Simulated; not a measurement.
# Si4Pr2, PBE +U: a self-consistent calculation at fixed positions

Program: an electronic-structure code (development build), plane waves with its own PAW datasets. The cell matches entry 1534310 of the Crystallography Open Database, at 1.026 times its volume per atom.

## Input

Lengths are in Å, energies in eV and positions fractional. Keys for the starting density, mixing and convergence are left out.

```yaml
crystal:
  lattice:
    - [-2.09176547, 2.09176547, 6.89354724]
    - [2.09176547, -2.09176547, 6.89354724]
    - [2.09176547, 2.09176547, -6.89354724]
  atoms:
    - { symbol: Si, position: [0.4167, 0.4167, 0.0] }
    - { symbol: Si, position: [0.1667, 0.6667, 0.5] }
    - { symbol: Si, position: [0.3333, 0.8333, 0.5] }
    - { symbol: Si, position: [0.5833, 0.5833, 0.0] }
    - { symbol: Pr, position: [0.0, 0.0, 0.0], spin: 2.0 }
    - { symbol: Pr, position: [0.75, 0.25, 0.5], spin: -2.0 }
kpoints:
  mp_grid: { grid: [5, 5, 6], shift: [0.5, 0.5, 0.5] }
magnetization:
  spin_polarized: true
scf:
  occupations: { method: fermi_dirac }
hamiltonian:
  pseudopotentials: { kind: paw }
  xc: pbe
  hubbard:
    projectors: all-electron-ortho-atomic
    sites: [{ species: Pr, l: f, u_eff: 2.47 }]
basis:
  ecutwfc: 420
```

## Result

- Free energy: -16415.1350 eV per cell, -2735.8558 eV per atom (its zero depends on the PAW datasets)
- Energy extrapolated to zero smearing: -16415.0784 eV per cell
- Valence electrons: 42
- k-points at the start of the run: 75 (the crystal's symmetry wasn't imposed)
- Spin: collinear
- Total spin moment of the cell: about 0.0 μB

Electrons near each atom are the smooth valence density's integral over a sphere (radii in Å: Si 1.40, Pr 1.40). The spheres may overlap, only waves up to 11 Å⁻¹ are summed, and the values aren't ionic charges. The spin moments are the program's own, from other spheres that don't overlap.

| Atom | Electrons | Spin moment, μB |
|---|---|---|
| Si 1 | 3.61 | 0.00 |
| Si 2 | 3.61 | 0.00 |
| Si 3 | 3.61 | 0.00 |
| Si 4 | 3.61 | 0.00 |
| Pr 5 | 10.48 | 2.04 |
| Pr 6 | 10.48 | -2.04 |

Long-wave Fourier components of the smooth valence density, as its integral over the cell times exp(-iG·r), in electrons:

| h k l | d, Å | Re | Im |
|---|---|---|---|
| 0 1 0 | 4.003 | 4.40 | -4.40 |
| 0 1 -1 | 4.003 | 4.40 | 4.40 |
| 1 0 0 | 4.003 | 4.39 | 4.39 |
| 1 0 -1 | 4.003 | 4.40 | -4.40 |
| 2 2 -2 | 3.447 | 10.3 | 0.00 |
| 1 2 -2 | 3.094 | 5.78 | -5.78 |
| 1 2 -1 | 3.094 | 5.80 | 5.80 |
| 2 1 -2 | 3.094 | 5.78 | 5.78 |
| 2 1 -1 | 3.094 | 5.79 | -5.79 |
| 0 2 -1 | 2.719 | 11.1 | 0.00 |
| 1 1 -2 | 2.719 | 11.1 | 0.00 |
| 2 0 -1 | 2.719 | 11.1 | 0.00 |
| 1 1 0 | 2.719 | 11.1 | 0.00 |
| 2 3 -3 | 2.302 | 4.02 | 4.02 |

This state isn't known to be the ground state. An open f shell has many self-consistent states, and a run often ends in a higher one.
